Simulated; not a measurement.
# Sc2Ru2, a composed functional: a self-consistent calculation at fixed positions

Program: an electronic-structure code (development build), plane waves with its own PAW datasets. The cell is a known structure type with other elements put in, at an estimated volume. It was generated, and needn't be a real material.

## Input

Lengths are in Å, energies in eV and positions fractional. Keys for the starting density, mixing and convergence are left out.

```yaml
crystal:
  lattice:
    - [1.76695027, 3.06044636, 0.0]
    - [-1.76695027, 3.06044636, 0.0]
    - [0.0, 0.0, 5.01300238]
  atoms:
    - { symbol: Sc, position: [0.3333, 0.3334, 0.25] }
    - { symbol: Sc, position: [0.6666, 0.6667, 0.75] }
    - { symbol: Ru, position: [0.0, 0.0, 0.0] }
    - { symbol: Ru, position: [0.0, 0.0, 0.5] }
kpoints:
  mp_grid: { grid: [6, 6, 4], shift: [0.0, 0.0, 0.5] }
magnetization:
  spin_polarized: false
scf:
  occupations: { method: fermi_dirac }
  lower_state_search: "off"
hamiltonian:
  pseudopotentials: { kind: paw }
  xc: { exchange: r2scan, correlation: pbe }
basis:
  ecutwfc: 500
```

## Result

- Free energy: -16057.8193 eV per cell, -4014.4548 eV per atom (its zero depends on the PAW datasets)
- Energy extrapolated to zero smearing: -16057.7640 eV per cell
- Valence electrons: 54
- k-points at the start of the run: 26
- Spin: not polarised

Electrons near each atom are the smooth valence density's integral over a sphere (radii in Å: Sc 1.40, Ru 1.40). The spheres may overlap, only waves up to 11 Å⁻¹ are summed, and the values aren't ionic charges.

| Atom | Electrons |
|---|---|
| Sc 1 | 10.74 |
| Sc 2 | 10.74 |
| Ru 3 | 16.07 |
| Ru 4 | 16.07 |

Long-wave Fourier components of the smooth valence density, as its integral over the cell times exp(-iG·r), in electrons:

| h k l | d, Å | Re | Im |
|---|---|---|---|
| 0 1 0 | 3.060 | 13.4 | 0.00 |
| 1 0 0 | 3.060 | 13.4 | 0.00 |
| 1 1 0 | 3.060 | 13.4 | 0.00 |
| 1 0 1 | 2.612 | -9.75 | 0.00 |
| 1 0 -1 | 2.612 | 9.75 | 0.00 |
| 0 1 1 | 2.612 | -9.75 | 0.00 |
| 0 1 -1 | 2.612 | 9.75 | 0.00 |
| 1 1 1 | 2.612 | 9.76 | 0.00 |
| 1 1 -1 | 2.612 | -9.76 | 0.00 |
| 0 0 2 | 2.506 | 5.38 | 0.00 |
| 0 1 2 | 1.939 | 15.0 | 0.00 |
| 0 1 -2 | 1.939 | 15.0 | 0.00 |
| 1 0 2 | 1.939 | 15.0 | 0.00 |
| 1 0 -2 | 1.939 | 15.0 | 0.00 |

This state isn't known to be the ground state.
